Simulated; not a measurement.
# S8Mg2Sc4, PBE: a self-consistent calculation at fixed positions

Program: an electronic-structure code (development build), plane waves with its own PAW datasets. The cell is strained, with displaced atoms. It was generated, and needn't be a real material.

## Input

Lengths are in Å, energies in eV and positions fractional. Keys for the starting density, mixing and convergence are left out.

```yaml
crystal:
  lattice:
    - [0.002068, 5.24598, 5.247998]
    - [5.247724, 0.001686, 5.24838]
    - [5.248371, 5.247008, 0.001039]
  atoms:
    - { symbol: S, position: [0.382771, 0.380524, 0.379928] }
    - { symbol: S, position: [0.403883, 0.872192, 0.860962] }
    - { symbol: S, position: [0.387892, 0.371564, 0.851325] }
    - { symbol: S, position: [0.857661, 0.401661, 0.869594] }
    - { symbol: S, position: [0.852882, 0.382552, 0.379757] }
    - { symbol: S, position: [0.873653, 0.869406, 0.858059] }
    - { symbol: S, position: [0.375613, 0.846676, 0.384654] }
    - { symbol: S, position: [0.864175, 0.876514, 0.396947] }
    - { symbol: Mg, position: [0.999223, 0.995798, 0.002216] }
    - { symbol: Mg, position: [0.250523, 0.246874, 0.246926] }
    - { symbol: Sc, position: [0.627798, 0.623864, 0.623522] }
    - { symbol: Sc, position: [0.123777, 0.626335, 0.627784] }
    - { symbol: Sc, position: [0.620655, 0.625058, 0.125365] }
    - { symbol: Sc, position: [0.627051, 0.126376, 0.619108] }
kpoints:
  mp_grid: { grid: [3, 3, 3], shift: [0.0, 0.0, 0.0] }
magnetization:
  spin_polarized: false
scf:
  occupations: { method: fermi_dirac }
  lower_state_search: "off"
hamiltonian:
  pseudopotentials: { kind: paw }
  xc: pbe
basis:
  ecutwfc: 420
```

## Result

- Free energy: -19632.2334 eV per cell, -1402.3024 eV per atom (its zero depends on the PAW datasets)
- Energy extrapolated to zero smearing: -19632.2333 eV per cell
- Valence electrons: 112
- k-points at the start of the run: 14
- Spin: not polarised

Electrons near each atom are the smooth valence density's integral over a sphere (radii in Å: S 1.32, Mg 1.40, Sc 1.40). The spheres may overlap, only waves up to 11 Å⁻¹ are summed, and the values aren't ionic charges.

| Atom | Electrons |
|---|---|
| S 1 | 5.48 |
| S 2 | 5.49 |
| S 3 | 5.48 |
| S 4 | 5.48 |
| S 5 | 5.49 |
| S 6 | 5.49 |
| S 7 | 5.49 |
| S 8 | 5.49 |
| Mg 9 | 9.10 |
| Mg 10 | 9.13 |
| Sc 11 | 9.63 |
| Sc 12 | 9.66 |
| Sc 13 | 9.66 |
| Sc 14 | 9.72 |

Long-wave Fourier components of the smooth valence density, as its integral over the cell times exp(-iG·r), in electrons:

| h k l | d, Å | Re | Im |
|---|---|---|---|
| 1 1 1 | 6.060 | -6.84 | -6.76 |
| 0 0 1 | 6.059 | -6.52 | 6.10 |
| 0 1 0 | 6.058 | -5.67 | 5.96 |
| 1 0 0 | 6.057 | -6.42 | 6.59 |
| 1 1 0 | 5.248 | 0.74 | 0.27 |
| 0 1 1 | 5.247 | -0.77 | -0.11 |
| 1 0 1 | 5.246 | -0.47 | -0.25 |
| 1 2 1 | 3.711 | 15.5 | 0.09 |
| 1 1 2 | 3.711 | 15.6 | 0.27 |
| 2 1 1 | 3.710 | 15.5 | 1.97 |
| 1 0 -1 | 3.710 | 15.6 | -0.50 |
| 0 1 -1 | 3.710 | 15.5 | -0.05 |
| 1 -1 0 | 3.709 | 15.6 | -0.94 |
| 2 2 1 | 3.165 | 15.8 | -16.0 |

This state isn't known to be the ground state.
